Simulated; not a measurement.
# Pt6Eu2P2, r2SCAN: a self-consistent calculation at fixed positions

Program: an electronic-structure code (development build), plane waves with its own PAW datasets. The cell is strained, with displaced atoms. It was generated, and needn't be a real material.

## Input

Lengths are in Å, energies in eV and positions fractional. Keys for the starting density, mixing and convergence are left out.

```yaml
crystal:
  lattice:
    - [5.566207, 0.094292, -0.086629]
    - [0.094292, 5.705216, 0.052793]
    - [-0.081748, 0.049819, 5.351109]
  atoms:
    - { symbol: Pt, position: [0.001492, 0.52098, 0.143857] }
    - { symbol: Pt, position: [0.49766, 0.996483, 0.856767] }
    - { symbol: Pt, position: [0.262706, 0.250535, 0.478864] }
    - { symbol: Pt, position: [0.253174, 0.75656, 0.502996] }
    - { symbol: Pt, position: [0.743935, 0.759817, 0.492739] }
    - { symbol: Pt, position: [0.750318, 0.248261, 0.504919] }
    - { symbol: Eu, position: [0.005497, 0.999545, 0.008246] }
    - { symbol: Eu, position: [0.509963, 0.507336, 0.974253] }
    - { symbol: P, position: [0.015467, 0.491934, 0.729361] }
    - { symbol: P, position: [0.501059, 0.027089, 0.271821] }
kpoints:
  mp_grid: { grid: [3, 3, 4], shift: [0.5, 0.0, 0.0] }
magnetization:
  spin_polarized: false
scf:
  occupations: { method: fermi_dirac }
  lower_state_search: standard
hamiltonian:
  pseudopotentials: { kind: paw }
  xc: r2scan
basis:
  ecutwfc: 500
```

## Result

- Free energy: -94294.7584 eV per cell, -9429.4758 eV per atom (its zero depends on the PAW datasets)
- Energy extrapolated to zero smearing: -94294.6340 eV per cell
- Valence electrons: 152
- k-points at the start of the run: 19
- Spin: not polarised

Electrons near each atom are the smooth valence density's integral over a sphere (radii in Å: Pt 1.40, Eu 1.40, P 1.39). The spheres may overlap, only waves up to 11 Å⁻¹ are summed, and the values aren't ionic charges.

| Atom | Electrons |
|---|---|
| Pt 1 | 17.37 |
| Pt 2 | 17.39 |
| Pt 3 | 17.41 |
| Pt 4 | 17.22 |
| Pt 5 | 17.27 |
| Pt 6 | 17.28 |
| Eu 7 | 14.78 |
| Eu 8 | 14.78 |
| P 9 | 5.41 |
| P 10 | 5.88 |

Long-wave Fourier components of the smooth valence density, as its integral over the cell times exp(-iG·r), in electrons:

| h k l | d, Å | Re | Im |
|---|---|---|---|
| 0 1 0 | 5.702 | 1.81 | 2.23 |
| 1 0 0 | 5.562 | -2.09 | -0.27 |
| 0 0 1 | 5.348 | -15.4 | -0.49 |
| 1 1 0 | 4.051 | -8.52 | 1.09 |
| 0 1 1 | 3.939 | -1.51 | 14.7 |
| 1 0 -1 | 3.917 | 3.05 | 17.8 |
| 1 -1 0 | 3.916 | -8.37 | -2.02 |
| 0 1 -1 | 3.864 | -0.96 | -10.9 |
| 1 0 1 | 3.796 | 0.81 | -17.6 |
| 1 1 -1 | 3.243 | 3.81 | -5.06 |
| 1 1 1 | 3.215 | 8.17 | 2.34 |
| 1 -1 -1 | 3.214 | 8.24 | 0.04 |
| 1 -1 1 | 3.108 | 4.34 | -3.05 |
| 0 2 0 | 2.851 | 0.21 | -1.46 |

This state isn't known to be the ground state.
